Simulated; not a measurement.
# Ge2Mg4, PBE: a self-consistent calculation at fixed positions

Program: an electronic-structure code (development build), plane waves with its own PAW datasets. The cell is disordered. It was generated, and needn't be a real material.

## Input

Lengths are in Å, energies in eV and positions fractional. Keys for the starting density, mixing and convergence are left out.

```yaml
crystal:
  lattice:
    - [5.014734, -0.5533, -1.139242]
    - [0.038079, 5.643649, -0.098812]
    - [1.088968, -0.386201, 4.377409]
  atoms:
    - { symbol: Ge, position: [0.129365, 0.229108, 0.39257] }
    - { symbol: Ge, position: [0.888125, 0.58205, 0.163838] }
    - { symbol: Mg, position: [0.448239, 0.226474, 0.896876] }
    - { symbol: Mg, position: [0.336729, 0.699337, 0.834227] }
    - { symbol: Mg, position: [0.578135, 0.944445, 0.360424] }
    - { symbol: Mg, position: [0.922034, 0.997759, 0.862106] }
kpoints:
  mp_grid: { grid: [4, 3, 4], shift: [0.5, 0.5, 0.0] }
magnetization:
  spin_polarized: false
scf:
  occupations: { method: fermi_dirac, width: 0.0151 }
  lower_state_search: "off"
hamiltonian:
  pseudopotentials: { kind: paw }
  xc: pbe
basis:
  ecutwfc: 420
```

## Result

- Free energy: -16284.0459 eV per cell, -2714.0077 eV per atom (its zero depends on the PAW datasets)
- Energy extrapolated to zero smearing: -16284.0442 eV per cell
- Valence electrons: 68
- k-points at the start of the run: 24
- Spin: not polarised

Electrons near each atom are the smooth valence density's integral over a sphere (radii in Å: Ge 1.40, Mg 1.40). The spheres may overlap, only waves up to 11 Å⁻¹ are summed, and the values aren't ionic charges.

| Atom | Electrons |
|---|---|
| Ge 1 | 12.80 |
| Ge 2 | 12.68 |
| Mg 3 | 9.03 |
| Mg 4 | 8.91 |
| Mg 5 | 9.01 |
| Mg 6 | 9.02 |

Long-wave Fourier components of the smooth valence density, as its integral over the cell times exp(-iG·r), in electrons:

| h k l | d, Å | Re | Im |
|---|---|---|---|
| 0 1 0 | 5.591 | 6.44 | -3.40 |
| 1 0 0 | 5.147 | 4.99 | -2.93 |
| 0 0 1 | 4.503 | 7.74 | -5.15 |
| 1 -1 0 | 3.978 | 3.18 | 3.80 |
| 0 1 -1 | 3.689 | -3.95 | 1.01 |
| 1 1 0 | 3.621 | -14.2 | -0.42 |
| 1 0 1 | 3.423 | 7.39 | -4.56 |
| 1 0 -1 | 3.356 | -8.53 | 12.8 |
| 0 1 1 | 3.350 | -7.32 | 12.5 |
| 1 -1 1 | 3.116 | -5.36 | -10.4 |
| 1 1 -1 | 2.893 | 19.3 | -14.9 |
| 1 -1 -1 | 2.863 | 0.98 | -15.8 |
| 0 2 0 | 2.796 | -4.08 | -11.8 |
| 1 1 1 | 2.756 | -1.09 | 35.1 |

This state isn't known to be the ground state.
